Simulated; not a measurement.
# CsScS2, a composed functional: a self-consistent calculation at fixed positions

Program: an electronic-structure code (development build), plane waves with its own PAW datasets. The cell is a known structure type with other elements put in, then strained and with its atoms displaced. It was generated, and needn't be a real material.

## Input

Lengths are in Å, energies in eV and positions fractional. Keys for the starting density, mixing and convergence are left out.

```yaml
crystal:
  lattice:
    - [1.885645, 3.222744, -0.02989]
    - [-1.882945, 3.221186, -0.07431]
    - [0.08669, -2.2666, 7.472194]
  atoms:
    - { symbol: Cs, position: [0.015994, 0.987469, 0.997791] }
    - { symbol: Sc, position: [0.485975, 0.506109, 0.497037] }
    - { symbol: S, position: [0.232078, 0.2283, 0.686549] }
    - { symbol: S, position: [0.763013, 0.768472, 0.317439] }
kpoints:
  mp_grid: { grid: [6, 6, 3], shift: [0.5, 0.5, 0.5] }
magnetization:
  spin_polarized: false
scf:
  occupations: { method: fermi_dirac }
  lower_state_search: "off"
hamiltonian:
  pseudopotentials: { kind: paw }
  xc: { exchange: r2scan, correlation: pbe }
basis:
  ecutwfc: 500
```

## Result

- Free energy: -9645.5438 eV per cell, -2411.3860 eV per atom (its zero depends on the PAW datasets)
- Energy extrapolated to zero smearing: -9645.5438 eV per cell
- Valence electrons: 32
- k-points at the start of the run: 54
- Spin: not polarised

Electrons near each atom are the smooth valence density's integral over a sphere (radii in Å: Cs 1.40, Sc 1.40, S 1.32). The spheres may overlap, only waves up to 11 Å⁻¹ are summed, and the values aren't ionic charges.

| Atom | Electrons |
|---|---|
| Cs 1 | 6.78 |
| Sc 2 | 9.56 |
| S 3 | 5.52 |
| S 4 | 5.54 |

Long-wave Fourier components of the smooth valence density, as its integral over the cell times exp(-iG·r), in electrons:

| h k l | d, Å | Re | Im |
|---|---|---|---|
| 0 0 1 | 7.433 | -6.75 | -0.02 |
| 0 0 2 | 3.716 | 6.52 | 0.51 |
| 1 0 0 | 3.222 | -2.57 | -0.92 |
| 1 1 -1 | 3.202 | -2.03 | -0.28 |
| 0 1 0 | 3.200 | -2.41 | 0.53 |
| 0 1 -1 | 3.151 | 4.09 | -0.29 |
| 1 0 -1 | 3.120 | 4.11 | -0.06 |
| 1 1 0 | 3.068 | 3.97 | 0.11 |
| 1 1 -2 | 2.828 | 12.6 | 0.16 |
| 1 0 1 | 2.816 | 12.7 | 0.41 |
| 0 1 1 | 2.764 | 12.3 | 0.10 |
| 0 1 -2 | 2.674 | -0.61 | 0.65 |
| 1 0 -2 | 2.624 | -0.68 | -0.45 |
| 1 1 1 | 2.572 | -1.08 | -0.36 |

This state isn't known to be the ground state.
